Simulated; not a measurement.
# Cs4Sn4S4, r2SCAN: a self-consistent calculation at fixed positions

Program: an electronic-structure code (development build), plane waves with its own PAW datasets. The cell is a known structure type with other elements put in, at an estimated volume. It was generated, and needn't be a real material.

## Input

Lengths are in Å, energies in eV and positions fractional. Keys for the starting density, mixing and convergence are left out.

```yaml
crystal:
  lattice:
    - [7.0576, 0.0, 0.0]
    - [0.0, 7.0576, 0.0]
    - [0.0, 0.0, 7.0576]
  atoms:
    - { symbol: Cs, position: [0.9997, 0.9997, 0.9997] }
    - { symbol: Cs, position: [0.5003, 0.0003, 0.4997] }
    - { symbol: Cs, position: [0.4997, 0.5003, 0.0003] }
    - { symbol: Cs, position: [0.0003, 0.4997, 0.5003] }
    - { symbol: Sn, position: [0.6129, 0.6129, 0.6129] }
    - { symbol: Sn, position: [0.8871, 0.3871, 0.1129] }
    - { symbol: Sn, position: [0.1129, 0.8871, 0.3871] }
    - { symbol: Sn, position: [0.3871, 0.1129, 0.8871] }
    - { symbol: S, position: [0.3919, 0.3919, 0.3919] }
    - { symbol: S, position: [0.1081, 0.6081, 0.8919] }
    - { symbol: S, position: [0.8919, 0.1081, 0.6081] }
    - { symbol: S, position: [0.6081, 0.8919, 0.1081] }
kpoints:
  mp_grid: { grid: [3, 3, 3], shift: [0.5, 0.5, 0.5] }
magnetization:
  spin_polarized: false
scf:
  occupations: { method: fermi_dirac }
  lower_state_search: "off"
hamiltonian:
  pseudopotentials: { kind: paw }
  xc: r2scan
basis:
  ecutwfc: 500
```

## Result

- Free energy: -50513.7273 eV per cell, -4209.4773 eV per atom (its zero depends on the PAW datasets)
- Energy extrapolated to zero smearing: -50513.6036 eV per cell
- Valence electrons: 116
- k-points at the start of the run: 4
- Spin: not polarised

Electrons near each atom are the smooth valence density's integral over a sphere (radii in Å: Cs 1.40, Sn 1.40, S 1.32). The spheres may overlap, only waves up to 11 Å⁻¹ are summed, and the values aren't ionic charges.

| Atom | Electrons |
|---|---|
| Cs 1 | 6.85 |
| Cs 2 | 6.85 |
| Cs 3 | 6.85 |
| Cs 4 | 6.85 |
| Sn 5 | 12.17 |
| Sn 6 | 12.17 |
| Sn 7 | 12.17 |
| Sn 8 | 12.17 |
| S 9 | 5.24 |
| S 10 | 5.24 |
| S 11 | 5.24 |
| S 12 | 5.24 |

Long-wave Fourier components of the smooth valence density, as its integral over the cell times exp(-iG·r), in electrons:

| h k l | d, Å | Re | Im |
|---|---|---|---|
| 0 1 1 | 4.990 | 0.00 | -12.8 |
| 0 1 -1 | 4.990 | 0.00 | -12.8 |
| 1 0 1 | 4.990 | 0.00 | -12.8 |
| 1 0 -1 | 4.990 | 0.00 | 12.8 |
| 1 1 0 | 4.990 | 0.00 | -12.8 |
| 1 -1 0 | 4.990 | 0.00 | -12.8 |
| 1 1 1 | 4.075 | -5.89 | -7.29 |
| 1 1 -1 | 4.075 | -5.89 | 7.29 |
| 1 -1 1 | 4.075 | -5.89 | 7.29 |
| 1 -1 -1 | 4.075 | -5.89 | -7.29 |
| 0 0 2 | 3.529 | 24.0 | 0.00 |
| 0 2 0 | 3.529 | 24.0 | 0.00 |
| 2 0 0 | 3.529 | 24.0 | 0.00 |
| 0 1 2 | 3.156 | 0.00 | 16.5 |

This state isn't known to be the ground state.
